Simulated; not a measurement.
# CaN2Ge6, a composed functional: a self-consistent calculation at fixed positions

Program: an electronic-structure code (development build), plane waves with its own PAW datasets. The cell is a known structure type with other elements put in, at an estimated volume. It was generated, and needn't be a real material.

## Input

Lengths are in Å, energies in eV and positions fractional. Keys for the starting density, mixing and convergence are left out.

```yaml
crystal:
  lattice:
    - [5.54791, 0.0, 0.0]
    - [-2.773955, 4.804635, 0.0]
    - [0.0, 0.0, 5.316698]
  atoms:
    - { symbol: Ca, position: [0.0, 0.0, 0.0] }
    - { symbol: "N", position: [0.33333, 0.66667, 0.5] }
    - { symbol: "N", position: [0.66667, 0.33333, 0.5] }
    - { symbol: Ge, position: [0.373, 0.0, 0.2899] }
    - { symbol: Ge, position: [0.0, 0.373, 0.2899] }
    - { symbol: Ge, position: [0.627, 0.627, 0.2899] }
    - { symbol: Ge, position: [0.0, 0.627, 0.7101] }
    - { symbol: Ge, position: [0.627, 0.0, 0.7101] }
    - { symbol: Ge, position: [0.373, 0.373, 0.7101] }
kpoints:
  mp_grid: { grid: [2, 2, 2], shift: [0, 0, 0] }
magnetization:
  spin_polarized: false
scf:
  occupations: { method: fermi_dirac, width: 0.0259 }
hamiltonian:
  pseudopotentials: { kind: paw }
  xc:
    exchange: hjs_pbesol
    correlation: pbesol
    exx: { coeff: 0.343, omega: 0.207 }
basis:
  ecutwfc: 420
```

## Result

The hybrid ran on the mesh above. Its free energy and density were then corrected to a 4×4×4 mesh, by adding the change that a PBEsol run showed between the two meshes.

- Free energy: -28182.1005 eV per cell, -3131.3445 eV per atom (its zero depends on the PAW datasets)
- Valence electrons: 104
- k-points at the start of the run: 4
- Spin: not polarised

Electrons near each atom are the smooth valence density's integral over a sphere (radii in Å: Ca 1.40, N 1.02, Ge 1.40). The spheres may overlap, only waves up to 11 Å⁻¹ are summed, and the values aren't ionic charges.

| Atom | Electrons |
|---|---|
| Ca 1 | 9.05 |
| N 2 | 5.05 |
| N 3 | 5.05 |
| Ge 4 | 13.11 |
| Ge 5 | 13.11 |
| Ge 6 | 13.11 |
| Ge 7 | 13.11 |
| Ge 8 | 13.11 |
| Ge 9 | 13.11 |

Long-wave Fourier components of the smooth valence density, as its integral over the cell times exp(-iG·r), in electrons:

| h k l | d, Å | Re | Im |
|---|---|---|---|
| 0 0 1 | 5.317 | -18.6 | 0.00 |
| 1 0 0 | 4.805 | -5.77 | 0.00 |
| 1 -1 0 | 4.805 | -5.77 | 0.00 |
| 0 1 0 | 4.805 | -5.77 | 0.00 |
| 1 0 1 | 3.565 | 12.1 | 0.00 |
| 1 0 -1 | 3.565 | 12.1 | 0.00 |
| 1 -1 1 | 3.565 | 12.1 | 0.00 |
| 1 -1 -1 | 3.565 | 12.1 | 0.00 |
| 0 1 1 | 3.565 | 12.1 | 0.00 |
| 0 1 -1 | 3.565 | 12.1 | 0.00 |
| 2 -1 0 | 2.774 | -14.6 | 0.00 |
| 1 1 0 | 2.774 | -14.6 | 0.00 |
| 1 -2 0 | 2.774 | -14.6 | 0.00 |
| 0 0 2 | 2.658 | -36.1 | 0.00 |

This state isn't known to be the ground state.
